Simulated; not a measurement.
# Cd16Au16, a composed functional: a self-consistent calculation at fixed positions

Program: an electronic-structure code (development build), plane waves with its own PAW datasets. The cell is a crystal's, with a point defect. It was generated, and needn't be a real material.

## Input

Lengths are in Å, energies in eV and positions fractional. Keys for the starting density, mixing and convergence are left out.

```yaml
crystal:
  lattice:
    - [9.600871, -0.057686, 0.016249]
    - [-0.038187, 6.404082, -0.069442]
    - [0.01659, -0.107099, 9.700378]
  atoms:
    - { symbol: Cd, position: [0.126622, 0.994705, 0.17248] }
    - { symbol: Cd, position: [0.109466, 0.997622, 0.663417] }
    - { symbol: Cd, position: [0.121293, 0.506556, 0.157059] }
    - { symbol: Cd, position: [0.105837, 0.488775, 0.665455] }
    - { symbol: Cd, position: [0.621046, 0.998397, 0.150591] }
    - { symbol: Cd, position: [0.614601, 0.013333, 0.667259] }
    - { symbol: Cd, position: [0.620151, 0.478913, 0.132917] }
    - { symbol: Cd, position: [0.620987, 0.496995, 0.681119] }
    - { symbol: Cd, position: [0.358757, 0.013734, 0.362329] }
    - { symbol: Cd, position: [0.378603, 0.976728, 0.833972] }
    - { symbol: Cd, position: [0.37895, 0.501451, 0.351095] }
    - { symbol: Cd, position: [0.373749, 0.484575, 0.863065] }
    - { symbol: Cd, position: [0.856893, 0.034195, 0.349136] }
    - { symbol: Cd, position: [0.862081, 0.980814, 0.822071] }
    - { symbol: Cd, position: [0.897166, 0.511937, 0.338524] }
    - { symbol: Au, position: [0.853252, 0.550879, 0.844864] }
    - { symbol: Au, position: [0.120165, 0.234363, 0.412644] }
    - { symbol: Au, position: [0.125345, 0.254364, 0.884573] }
    - { symbol: Au, position: [0.12145, 0.735381, 0.407991] }
    - { symbol: Au, position: [0.147719, 0.746057, 0.880189] }
    - { symbol: Cd, position: [0.627571, 0.272719, 0.415338] }
    - { symbol: Au, position: [0.628102, 0.270701, 0.903975] }
    - { symbol: Au, position: [0.617361, 0.752213, 0.414883] }
    - { symbol: Au, position: [0.631422, 0.745163, 0.911575] }
    - { symbol: Au, position: [0.358346, 0.258752, 0.09713] }
    - { symbol: Au, position: [0.390981, 0.271665, 0.602889] }
    - { symbol: Au, position: [0.393611, 0.777892, 0.095174] }
    - { symbol: Au, position: [0.366254, 0.725968, 0.583056] }
    - { symbol: Au, position: [0.867402, 0.286233, 0.080899] }
    - { symbol: Au, position: [0.877476, 0.230445, 0.564928] }
    - { symbol: Au, position: [0.879685, 0.757451, 0.098779] }
    - { symbol: Au, position: [0.87289, 0.778681, 0.592003] }
kpoints:
  mp_grid: { grid: [2, 3, 2], shift: [0.0, 0.0, 0.0] }
magnetization:
  spin_polarized: false
scf:
  occupations: { method: fermi_dirac, width: 0.0141 }
  lower_state_search: "off"
hamiltonian:
  pseudopotentials: { kind: paw }
  xc:
    exchange: { pbe: { weight: 1.0, kappa: 0.898, mu: 0.2396 } }
    correlation: pbesol
basis:
  ecutwfc: 420
```

## Result

- Free energy: -343707.4378 eV per cell, -10740.8574 eV per atom (its zero depends on the PAW datasets)
- Energy extrapolated to zero smearing: -343707.4300 eV per cell
- Valence electrons: 624
- k-points at the start of the run: 8
- Spin: not polarised

Electrons near each atom are the smooth valence density's integral over a sphere (radii in Å: Cd 1.40, Au 1.40). The spheres may overlap, only waves up to 11 Å⁻¹ are summed, and the values aren't ionic charges.

| Atom | Electrons |
|---|---|
| Cd 1 | 18.77 |
| Cd 2 | 18.91 |
| Cd 3 | 18.79 |
| Cd 4 | 18.86 |
| Cd 5 | 18.82 |
| Cd 6 | 18.86 |
| Cd 7 | 18.89 |
| Cd 8 | 18.92 |
| Cd 9 | 18.81 |
| Cd 10 | 18.83 |
| Cd 11 | 18.85 |
| Cd 12 | 18.87 |
| Cd 13 | 18.95 |
| Cd 14 | 18.89 |
| Cd 15 | 18.86 |
| Au 16 | 17.96 |
| Au 17 | 17.92 |
| Au 18 | 17.86 |
| Au 19 | 17.91 |
| Au 20 | 17.89 |
| Cd 21 | 18.85 |
| Au 22 | 17.99 |
| Au 23 | 17.81 |
| Au 24 | 18.03 |
| Au 25 | 17.86 |
| Au 26 | 17.90 |
| Au 27 | 17.87 |
| Au 28 | 17.88 |
| Au 29 | 17.84 |
| Au 30 | 18.01 |
| Au 31 | 17.84 |
| Au 32 | 17.94 |

Long-wave Fourier components of the smooth valence density, as its integral over the cell times exp(-iG·r), in electrons:

| h k l | d, Å | Re | Im |
|---|---|---|---|
| 0 0 1 | 9.699 | -5.19 | 8.71 |
| 1 0 0 | 9.600 | -4.04 | 3.07 |
| 1 0 1 | 6.834 | -14.7 | -0.36 |
| 1 0 -1 | 6.812 | -8.19 | 9.38 |
| 0 1 0 | 6.403 | -5.08 | -0.01 |
| 0 1 -1 | 5.398 | -5.03 | 5.40 |
| 1 -1 0 | 5.356 | 3.84 | -2.72 |
| 1 1 0 | 5.298 | 6.05 | 6.98 |
| 0 1 1 | 5.290 | -18.9 | 10.3 |
| 0 0 2 | 4.849 | -8.24 | 8.56 |
| 2 0 0 | 4.800 | 2.02 | -4.23 |
| 1 -1 1 | 4.729 | 2.00 | 3.84 |
| 1 1 -1 | 4.681 | -4.93 | -8.97 |
| 1 -1 -1 | 4.649 | 0.13 | -21.7 |

This state isn't known to be the ground state.
